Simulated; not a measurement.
# LuI2, r2SCAN: a self-consistent calculation at fixed positions

Program: an electronic-structure code (development build), plane waves with its own PAW datasets. The cell is a known structure type with other elements put in, then strained and with its atoms displaced. It was generated, and needn't be a real material.

## Input

Lengths are in Å, energies in eV and positions fractional. Keys for the starting density, mixing and convergence are left out.

```yaml
crystal:
  lattice:
    - [-0.028704, 3.678022, 3.650321]
    - [3.617009, 0.108125, 3.513492]
    - [3.563499, 3.487684, 0.161635]
  atoms:
    - { symbol: Lu, position: [0.017475, 0.938161, 0.988466] }
    - { symbol: I, position: [0.227024, 0.272225, 0.288381] }
    - { symbol: I, position: [0.745531, 0.744881, 0.784024] }
kpoints:
  mp_grid: { grid: [4, 5, 5], shift: [0.0, 0.5, 0.5] }
magnetization:
  spin_polarized: false
scf:
  occupations: { method: fermi_dirac }
  lower_state_search: "off"
hamiltonian:
  pseudopotentials: { kind: paw }
  xc: r2scan
basis:
  ecutwfc: 500
```

## Result

- Free energy: -29801.4096 eV per cell, -9933.8032 eV per atom (its zero depends on the PAW datasets)
- Energy extrapolated to zero smearing: -29801.3724 eV per cell
- Valence electrons: 59
- k-points at the start of the run: 51
- Spin: not polarised

Electrons near each atom are the smooth valence density's integral over a sphere (radii in Å: Lu 1.40, I 1.40). The spheres may overlap, only waves up to 11 Å⁻¹ are summed, and the values aren't ionic charges.

| Atom | Electrons |
|---|---|
| Lu 1 | 23.01 |
| I 2 | 15.34 |
| I 3 | 15.26 |

Long-wave Fourier components of the smooth valence density, as its integral over the cell times exp(-iG·r), in electrons:

| h k l | d, Å | Re | Im |
|---|---|---|---|
| 1 0 0 | 4.229 | 21.5 | -2.08 |
| 1 1 1 | 4.185 | 19.8 | 6.72 |
| 0 1 0 | 4.011 | 16.1 | 7.59 |
| 0 0 1 | 3.932 | 19.2 | 1.49 |
| 0 1 1 | 3.604 | -5.39 | 14.9 |
| 1 0 1 | 3.518 | -4.02 | 2.54 |
| 1 1 0 | 3.492 | -4.91 | 4.41 |
| 2 1 1 | 2.591 | 32.8 | 1.85 |
| 1 -1 0 | 2.548 | 30.6 | -5.02 |
| 1 2 1 | 2.518 | 27.8 | 6.17 |
| 1 0 -1 | 2.497 | 31.1 | 2.45 |
| 1 1 2 | 2.489 | 29.3 | -0.65 |
| 0 1 -1 | 2.380 | 29.7 | 7.33 |
| 2 0 1 | 2.189 | 12.1 | -1.89 |

This state isn't known to be the ground state.
